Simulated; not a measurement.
# In4AuOCa2, a composed functional: a self-consistent calculation at fixed positions

Program: an electronic-structure code (development build), plane waves with its own PAW datasets. The cell is a crystal's, with a point defect. It was generated, and needn't be a real material.

## Input

Lengths are in Å, energies in eV and positions fractional. Keys for the starting density, mixing and convergence are left out.

```yaml
crystal:
  lattice:
    - [4.49046, -0.028092, -0.061925]
    - [2.278311, -5.271817, 0.069339]
    - [0.103086, 0.141789, -7.390166]
  atoms:
    - { symbol: In, position: [0.352032, 0.292628, 0.953805] }
    - { symbol: In, position: [0.64645, 0.724413, 0.460033] }
    - { symbol: In, position: [0.634914, 0.733373, 0.044648] }
    - { symbol: In, position: [0.362983, 0.2662, 0.544412] }
    - { symbol: Au, position: [0.783525, 0.422315, 0.762794] }
    - { symbol: O, position: [0.208233, 0.583365, 0.240412] }
    - { symbol: Ca, position: [0.064153, 0.867544, 0.753839] }
    - { symbol: Ca, position: [0.922234, 0.143912, 0.254925] }
kpoints:
  mp_grid: { grid: [3, 2, 2], shift: [0, 0, 0] }
magnetization:
  spin_polarized: false
scf:
  occupations: { method: gaussian, width: 0.0482 }
hamiltonian:
  pseudopotentials: { kind: paw }
  xc: { exchange: pbesol, correlation: pbesol, exx: { coeff: 0.094 } }
total_charge: -1
basis:
  ecutwfc: 420
```

## Result

The hybrid ran on the mesh above. Its free energy and density were then corrected to a 5×4×3 mesh, by adding the change that a PBEsol run showed between the two meshes.

- Free energy: -39303.1879 eV per cell, -4912.8985 eV per atom (its zero depends on the PAW datasets)
- Valence electrons: 98
- k-points at the start of the run: 8
- Spin: not polarised

Electrons near each atom are the smooth valence density's integral over a sphere (radii in Å: In 1.40, Au 1.40, O 0.95, Ca 1.40). The spheres may overlap, only waves up to 11 Å⁻¹ are summed, and the values aren't ionic charges.

| Atom | Electrons |
|---|---|
| In 1 | 11.61 |
| In 2 | 11.55 |
| In 3 | 11.59 |
| In 4 | 11.61 |
| Au 5 | 18.11 |
| O 6 | 5.42 |
| Ca 7 | 8.55 |
| Ca 8 | 8.45 |

Long-wave Fourier components of the smooth valence density, as its integral over the cell times exp(-iG·r), in electrons:

| h k l | d, Å | Re | Im |
|---|---|---|---|
| 0 0 1 | 7.384 | 1.53 | 12.1 |
| 0 1 0 | 5.255 | -15.5 | -4.91 |
| 0 1 -1 | 4.361 | -11.5 | 8.75 |
| 0 1 1 | 4.205 | 6.76 | -8.14 |
| 1 1 0 | 4.148 | -7.35 | -8.40 |
| 1 0 0 | 4.108 | -6.99 | 9.59 |
| 0 0 2 | 3.692 | -1.32 | 2.07 |
| 1 0 1 | 3.654 | -4.82 | 1.54 |
| 1 1 1 | 3.633 | 6.57 | 2.21 |
| 1 1 -1 | 3.600 | -4.36 | -2.52 |
| 1 0 -1 | 3.529 | 5.40 | -1.79 |
| 0 1 -2 | 3.077 | 1.25 | 5.54 |
| 0 1 2 | 2.968 | 4.55 | 2.02 |
| 1 0 2 | 2.804 | -29.9 | -5.44 |

This state isn't known to be the ground state.
